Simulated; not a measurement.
# Co2VGa, a composed functional: a self-consistent calculation at fixed positions

Program: an electronic-structure code (development build), plane waves with its own PAW datasets. The cell matches entry 1524871 of the Crystallography Open Database, at 0.989 times its volume per atom.

## Input

Lengths are in Å, energies in eV and positions fractional. Keys for the starting density, mixing and convergence are left out.

```yaml
crystal:
  lattice:
    - [0.0, 2.879993, 2.879993]
    - [2.879993, 0.0, 2.879993]
    - [2.879993, 2.879993, 0.0]
  atoms:
    - { symbol: Co, position: [0.25, 0.25, 0.25] }
    - { symbol: Co, position: [0.75, 0.75, 0.75] }
    - { symbol: V, position: [0.5, 0.5, 0.5] }
    - { symbol: Ga, position: [0.0, 0.0, 0.0] }
kpoints:
  mp_grid: { grid: [5, 5, 5], shift: [0.0, 0.0, 0.0] }
magnetization:
  spin_polarized: false
scf:
  occupations: { method: fermi_dirac }
  lower_state_search: "off"
hamiltonian:
  pseudopotentials: { kind: paw }
  xc: { exchange: { pbe: 0.42, rpbe: 0.58 }, correlation: pbesol }
basis:
  ecutwfc: 420
```

## Result

- Free energy: -16979.4299 eV per cell, -4244.8575 eV per atom (its zero depends on the PAW datasets)
- Energy extrapolated to zero smearing: -16979.3225 eV per cell
- Valence electrons: 60
- k-points at the start of the run: 10
- Spin: not polarised

Electrons near each atom are the smooth valence density's integral over a sphere (radii in Å: Co 1.39, V 1.40, Ga 1.40). The spheres may overlap, only waves up to 11 Å⁻¹ are summed, and the values aren't ionic charges.

| Atom | Electrons |
|---|---|
| Co 1 | 16.94 |
| Co 2 | 16.94 |
| V 3 | 12.34 |
| Ga 4 | 12.50 |

Long-wave Fourier components of the smooth valence density, as its integral over the cell times exp(-iG·r), in electrons:

| h k l | d, Å | Re | Im |
|---|---|---|---|
| 0 0 1 | 3.325 | 0.66 | 0.00 |
| 0 1 0 | 3.325 | 0.66 | 0.00 |
| 1 0 0 | 3.325 | 0.66 | 0.00 |
| 1 1 1 | 3.325 | 0.66 | 0.00 |
| 0 1 1 | 2.880 | -7.78 | 0.00 |
| 1 0 1 | 2.880 | -7.78 | 0.00 |
| 1 1 0 | 2.880 | -7.78 | 0.00 |
| 0 1 -1 | 2.037 | 32.2 | 0.00 |
| 1 0 -1 | 2.037 | 32.2 | 0.00 |
| 1 1 2 | 2.037 | 32.2 | 0.00 |
| 1 -1 0 | 2.037 | 32.2 | 0.00 |
| 1 2 1 | 2.037 | 32.2 | 0.00 |
| 2 1 1 | 2.037 | 32.2 | 0.00 |
| 0 1 2 | 1.737 | 1.46 | 0.00 |

This state isn't known to be the ground state.
